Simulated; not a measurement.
# CoSbSr2O6, PBE +U: a self-consistent calculation at fixed positions

Program: an electronic-structure code (development build), plane waves with its own PAW datasets. The cell is a known structure type with other elements put in, at an estimated volume. It was generated, and needn't be a real material.

## Input

Lengths are in Å, energies in eV and positions fractional. Keys for the starting density, mixing and convergence are left out.

```yaml
crystal:
  lattice:
    - [0.0, 3.9447839, 3.9447839]
    - [3.9447839, 0.0, 3.9447839]
    - [3.9447839, 3.9447839, 0.0]
  symmetry: { detect: false, time_reversal: true }
  atoms:
    - { symbol: Co, position: [0.0, 0.0, 0.0], spin: 4.0 }
    - { symbol: Sb, position: [0.5, 0.5, 0.5] }
    - { symbol: Sr, position: [0.25, 0.25, 0.25] }
    - { symbol: Sr, position: [0.75, 0.75, 0.75] }
    - { symbol: O, position: [0.750964317, 0.249035683, 0.249035683] }
    - { symbol: O, position: [0.249035683, 0.750964317, 0.750964317] }
    - { symbol: O, position: [0.249035683, 0.750964317, 0.249035683] }
    - { symbol: O, position: [0.750964317, 0.249035683, 0.750964317] }
    - { symbol: O, position: [0.249035683, 0.249035683, 0.750964317] }
    - { symbol: O, position: [0.750964317, 0.750964317, 0.249035683] }
kpoints:
  mp_grid: { grid: [4, 4, 4], shift: [0.0, 0.0, 0.0] }
magnetization:
  spin_polarized: true
scf:
  occupations: { method: fermi_dirac, width: 0.0377 }
hamiltonian:
  pseudopotentials: { kind: paw }
  xc: pbe
  hubbard:
    projectors: all-electron-ortho-atomic
    sites: [{ species: Co, l: d, u_eff: 6.46 }]
basis:
  ecutwfc: 420
```

## Result

- Free energy: -22105.1008 eV per cell, -2210.5101 eV per atom (its zero depends on the PAW datasets)
- Energy extrapolated to zero smearing: -22105.0933 eV per cell
- Valence electrons: 88
- k-points at the start of the run: 36
- Spin: collinear
- Total spin moment of the cell: about 2.0 μB

Electrons near each atom are the smooth valence density's integral over a sphere (radii in Å: Co 1.39, Sb 1.40, Sr 1.40, O 0.95). The spheres may overlap, only waves up to 11 Å⁻¹ are summed, and the values aren't ionic charges. The spin moments are the program's own, from other spheres that don't overlap.

| Atom | Electrons | Spin moment, μB |
|---|---|---|
| Co 1 | 17.14 | 2.27 |
| Sb 2 | 14.04 | 0.02 |
| Sr 3 | 8.04 | 0.00 |
| Sr 4 | 8.04 | 0.00 |
| O 5 | 5.73 | -0.08 |
| O 6 | 5.73 | -0.08 |
| O 7 | 5.73 | -0.08 |
| O 8 | 5.73 | -0.08 |
| O 9 | 5.73 | -0.08 |
| O 10 | 5.73 | -0.08 |

Eigenvalues of the Hubbard occupation matrices (spin up; spin down):

- Co 1 3d: 0.89 0.89 1.00 1.00 1.00; 0.06 0.15 0.15 1.00 1.00

Long-wave Fourier components of the smooth valence density, as its integral over the cell times exp(-iG·r), in electrons:

| h k l | d, Å | Re | Im |
|---|---|---|---|
| 0 1 0 | 4.555 | 3.38 | 0.00 |
| 1 0 0 | 4.555 | 3.36 | 0.00 |
| 1 1 1 | 4.555 | 3.36 | 0.00 |
| 0 0 1 | 4.555 | 3.36 | 0.00 |
| 1 1 0 | 3.945 | 22.4 | 0.00 |
| 0 1 1 | 3.945 | 22.4 | 0.00 |
| 1 0 1 | 3.945 | 22.4 | 0.00 |
| 0 1 -1 | 2.789 | 20.0 | 0.00 |
| 1 0 -1 | 2.789 | 19.9 | 0.00 |
| 1 2 1 | 2.789 | 20.0 | 0.00 |
| 1 -1 0 | 2.789 | 20.0 | 0.00 |
| 2 1 1 | 2.789 | 19.9 | 0.00 |
| 1 1 2 | 2.789 | 19.9 | 0.00 |
| 0 2 1 | 2.379 | 3.71 | 0.00 |

This state isn't known to be the ground state.
